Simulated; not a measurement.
# Rh4Ga8Mg2, a composed functional: a self-consistent calculation at fixed positions

Program: an electronic-structure code (development build), plane waves with its own PAW datasets. The cell is a known structure type with other elements put in, at an estimated volume. It was generated, and needn't be a real material.

## Input

Lengths are in Å, energies in eV and positions fractional. Keys for the starting density, mixing and convergence are left out.

```yaml
crystal:
  lattice:
    - [0.0, 4.96629145, 4.96629145]
    - [4.96629145, 0.0, 4.96629145]
    - [4.96629145, 4.96629145, 0.0]
  atoms:
    - { symbol: Rh, position: [0.625, 0.625, 0.625] }
    - { symbol: Rh, position: [0.125, 0.625, 0.625] }
    - { symbol: Rh, position: [0.625, 0.625, 0.125] }
    - { symbol: Rh, position: [0.625, 0.125, 0.625] }
    - { symbol: Ga, position: [0.38, 0.38, 0.38] }
    - { symbol: Ga, position: [0.39, 0.87, 0.87] }
    - { symbol: Ga, position: [0.38, 0.38, 0.86] }
    - { symbol: Ga, position: [0.87, 0.39, 0.87] }
    - { symbol: Ga, position: [0.86, 0.38, 0.38] }
    - { symbol: Ga, position: [0.87, 0.87, 0.87] }
    - { symbol: Ga, position: [0.38, 0.86, 0.38] }
    - { symbol: Ga, position: [0.87, 0.87, 0.39] }
    - { symbol: Mg, position: [0.0, 0.0, 0.0] }
    - { symbol: Mg, position: [0.25, 0.25, 0.25] }
kpoints:
  mp_grid: { grid: [3, 3, 3], shift: [0.0, 0.0, 0.0] }
magnetization:
  spin_polarized: false
scf:
  occupations: { method: fermi_dirac }
  lower_state_search: "off"
hamiltonian:
  pseudopotentials: { kind: paw }
  xc: { exchange: { b88: 0.55, slater: 0.45 }, correlation: pbe }
basis:
  ecutwfc: 420
```

## Result

- Free energy: -59057.0317 eV per cell, -4218.3594 eV per atom (its zero depends on the PAW datasets)
- Energy extrapolated to zero smearing: -59056.8619 eV per cell
- Valence electrons: 192
- k-points at the start of the run: 4
- Spin: not polarised

Electrons near each atom are the smooth valence density's integral over a sphere (radii in Å: Rh 1.40, Ga 1.40, Mg 1.40). The spheres may overlap, only waves up to 11 Å⁻¹ are summed, and the values aren't ionic charges.

| Atom | Electrons |
|---|---|
| Rh 1 | 16.49 |
| Rh 2 | 16.49 |
| Rh 3 | 16.49 |
| Rh 4 | 16.49 |
| Ga 5 | 12.33 |
| Ga 6 | 12.33 |
| Ga 7 | 12.33 |
| Ga 8 | 12.33 |
| Ga 9 | 12.33 |
| Ga 10 | 12.33 |
| Ga 11 | 12.33 |
| Ga 12 | 12.33 |
| Mg 13 | 9.75 |
| Mg 14 | 9.75 |

Long-wave Fourier components of the smooth valence density, as its integral over the cell times exp(-iG·r), in electrons:

| h k l | d, Å | Re | Im |
|---|---|---|---|
| 0 0 1 | 5.735 | -15.3 | 15.3 |
| 0 1 0 | 5.735 | -15.3 | 15.3 |
| 1 0 0 | 5.735 | -15.3 | 15.3 |
| 1 1 1 | 5.735 | -15.3 | -15.3 |
| 0 1 -1 | 3.512 | 15.5 | 0.00 |
| 1 0 -1 | 3.512 | 15.5 | 0.00 |
| 1 1 2 | 3.512 | 15.5 | 0.00 |
| 1 2 1 | 3.512 | 15.5 | 0.00 |
| 1 -1 0 | 3.512 | 15.5 | 0.00 |
| 2 1 1 | 3.512 | 15.5 | 0.00 |
| 0 1 2 | 2.995 | 21.5 | 21.5 |
| 0 2 1 | 2.995 | 21.5 | 21.5 |
| 1 0 2 | 2.995 | 21.5 | 21.5 |
| 1 1 -1 | 2.995 | 21.5 | -21.5 |

This state isn't known to be the ground state.
